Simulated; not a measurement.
# I2Zn2O8H2, RPBE: a self-consistent calculation at fixed positions

Program: an electronic-structure code (development build), plane waves with its own PAW datasets. The cell is strained, with displaced atoms. It was generated, and needn't be a real material.

## Input

Lengths are in Å, energies in eV and positions fractional. Keys for the starting density, mixing and convergence are left out.

```yaml
crystal:
  lattice:
    - [4.766549, -0.042154, -0.035914]
    - [2.433928, -5.75454, -0.013236]
    - [0.050756, 0.005299, -6.447544]
  atoms:
    - { symbol: I, position: [0.771329, 0.392386, 0.64607] }
    - { symbol: I, position: [0.152381, 0.613162, 0.136203] }
    - { symbol: Zn, position: [0.46792, 0.998964, 0.891576] }
    - { symbol: Zn, position: [0.466216, 0.002822, 0.397005] }
    - { symbol: O, position: [0.705493, 0.107942, 0.644553] }
    - { symbol: O, position: [0.808441, 0.887816, 0.142641] }
    - { symbol: O, position: [0.037544, 0.307325, 0.432305] }
    - { symbol: O, position: [0.355644, 0.68848, 0.930277] }
    - { symbol: O, position: [0.580629, 0.31066, 0.426476] }
    - { symbol: O, position: [0.893847, 0.687397, 0.92392] }
    - { symbol: O, position: [0.205903, 0.164445, 0.146315] }
    - { symbol: O, position: [0.388317, 0.817688, 0.644746] }
    - { symbol: H, position: [0.028742, 0.32828, 0.127754] }
    - { symbol: H, position: [0.369964, 0.666351, 0.642372] }
kpoints:
  mp_grid: { grid: [4, 3, 3], shift: [0.5, 0.5, 0.0] }
magnetization:
  spin_polarized: false
scf:
  occupations: { method: fermi_dirac }
  lower_state_search: "off"
hamiltonian:
  pseudopotentials: { kind: paw }
  xc: rpbe
basis:
  ecutwfc: 420
```

## Result

- Free energy: -26254.9932 eV per cell, -1875.3567 eV per atom (its zero depends on the PAW datasets)
- Energy extrapolated to zero smearing: -26254.9083 eV per cell
- Valence electrons: 108
- k-points at the start of the run: 18
- Spin: not polarised

Electrons near each atom are the smooth valence density's integral over a sphere (radii in Å: I 1.40, Zn 1.40, O 0.95, H 0.66). The spheres may overlap, only waves up to 11 Å⁻¹ are summed, and the values aren't ionic charges.

| Atom | Electrons |
|---|---|
| I 1 | 15.92 |
| I 2 | 16.20 |
| Zn 3 | 11.24 |
| Zn 4 | 11.25 |
| O 5 | 5.66 |
| O 6 | 5.74 |
| O 7 | 5.77 |
| O 8 | 5.77 |
| O 9 | 5.69 |
| O 10 | 5.79 |
| O 11 | 5.76 |
| O 12 | 5.81 |
| H 13 | 0.91 |
| H 14 | 1.05 |

Long-wave Fourier components of the smooth valence density, as its integral over the cell times exp(-iG·r), in electrons:

| h k l | d, Å | Re | Im |
|---|---|---|---|
| 0 0 1 | 6.447 | 0.47 | 1.08 |
| 0 1 0 | 5.733 | 4.10 | 0.56 |
| 1 1 0 | 4.428 | -11.5 | -1.91 |
| 1 0 0 | 4.373 | -10.7 | -0.59 |
| 0 1 -1 | 4.288 | -0.93 | 26.3 |
| 0 1 1 | 4.280 | 0.22 | 24.6 |
| 1 1 1 | 3.674 | 7.61 | 26.1 |
| 1 0 1 | 3.644 | -6.83 | -26.2 |
| 1 1 -1 | 3.627 | -25.1 | 5.31 |
| 1 0 -1 | 3.594 | 25.6 | -4.56 |
| 0 0 2 | 3.224 | 6.75 | -8.16 |
| 1 2 0 | 3.008 | -35.2 | -1.56 |
| 1 -1 0 | 2.956 | -34.4 | -1.80 |
| 0 2 0 | 2.866 | 3.64 | -1.08 |

This state isn't known to be the ground state.
